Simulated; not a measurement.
# C6Se4Sb4, r2SCAN: a self-consistent calculation at fixed positions

Program: an electronic-structure code (development build), plane waves with its own PAW datasets. The cell is a slab in vacuum. It was generated, and needn't be a real material.

## Input

Lengths are in Å, energies in eV and positions fractional. Keys for the starting density, mixing and convergence are left out.

```yaml
crystal:
  lattice:
    - [5.409656, 0.0, 0.0]
    - [-2.704092, 4.856463, 0.0]
    - [0.0, 0.0, 21.156525]
  atoms:
    - { symbol: C, position: [0.289321, 0.228339, 0.178311] }
    - { symbol: C, position: [0.637729, 0.908938, 0.393419] }
    - { symbol: C, position: [0.133675, 0.401158, 0.070624] }
    - { symbol: C, position: [0.468732, 0.069043, 0.284178] }
    - { symbol: C, position: [0.802907, 0.236605, 0.177132] }
    - { symbol: C, position: [0.144184, 0.934733, 0.387305] }
    - { symbol: Se, position: [0.325325, 0.802945, 0.03086] }
    - { symbol: Se, position: [0.66682, 0.477013, 0.238187] }
    - { symbol: Se, position: [0.924229, 0.969297, 0.122413] }
    - { symbol: Se, position: [0.264979, 0.674569, 0.324191] }
    - { symbol: Sb, position: [0.622948, 0.381723, 0.074378] }
    - { symbol: Sb, position: [0.984051, 0.085425, 0.290058] }
    - { symbol: Sb, position: [0.299363, 0.732222, 0.182588] }
    - { symbol: Sb, position: [0.646132, 0.441905, 0.393601] }
kpoints:
  mp_grid: { grid: [4, 4, 1], shift: [0.0, 0.5, 0.0] }
magnetization:
  spin_polarized: false
scf:
  occupations: { method: fermi_dirac }
  lower_state_search: "off"
hamiltonian:
  pseudopotentials: { kind: paw }
  xc: r2scan
basis:
  ecutwfc: 500
```

## Result

- Free energy: -49387.7486 eV per cell, -3527.6963 eV per atom (its zero depends on the PAW datasets)
- Energy extrapolated to zero smearing: -49387.6220 eV per cell
- Valence electrons: 148
- k-points at the start of the run: 8
- Spin: not polarised

Electrons near each atom are the smooth valence density's integral over a sphere (radii in Å: C 1.06, Se 1.40, Sb 1.40). The spheres may overlap, only waves up to 11 Å⁻¹ are summed, and the values aren't ionic charges.

| Atom | Electrons |
|---|---|
| C 1 | 3.36 |
| C 2 | 3.13 |
| C 3 | 3.26 |
| C 4 | 3.39 |
| C 5 | 3.32 |
| C 6 | 3.17 |
| Se 7 | 14.89 |
| Se 8 | 15.04 |
| Se 9 | 15.00 |
| Se 10 | 15.03 |
| Sb 11 | 12.78 |
| Sb 12 | 12.85 |
| Sb 13 | 12.82 |
| Sb 14 | 12.76 |

Long-wave Fourier components of the smooth valence density, as its integral over the cell times exp(-iG·r), in electrons:

| h k l | d, Å | Re | Im |
|---|---|---|---|
| 0 0 1 | 21.157 | 25.1 | -105 |
| 0 0 2 | 10.578 | -24.0 | -12.4 |
| 0 0 3 | 7.052 | 17.3 | -19.1 |
| 0 0 4 | 5.289 | -10.3 | -20.9 |
| 0 1 0 | 4.856 | -5.89 | 12.4 |
| 0 1 1 | 4.733 | 12.1 | 9.75 |
| 0 1 -1 | 4.733 | 0.75 | 0.00 |
| 1 0 0 | 4.726 | -10.3 | -3.20 |
| 1 -1 0 | 4.726 | -6.54 | -9.21 |
| 1 0 1 | 4.613 | -0.47 | -4.56 |
| 1 0 -1 | 4.613 | -1.08 | -9.97 |
| 1 -1 1 | 4.612 | -11.6 | 1.49 |
| 1 -1 -1 | 4.612 | -2.50 | 2.81 |
| 0 1 2 | 4.414 | 0.48 | -4.29 |

This state isn't known to be the ground state.
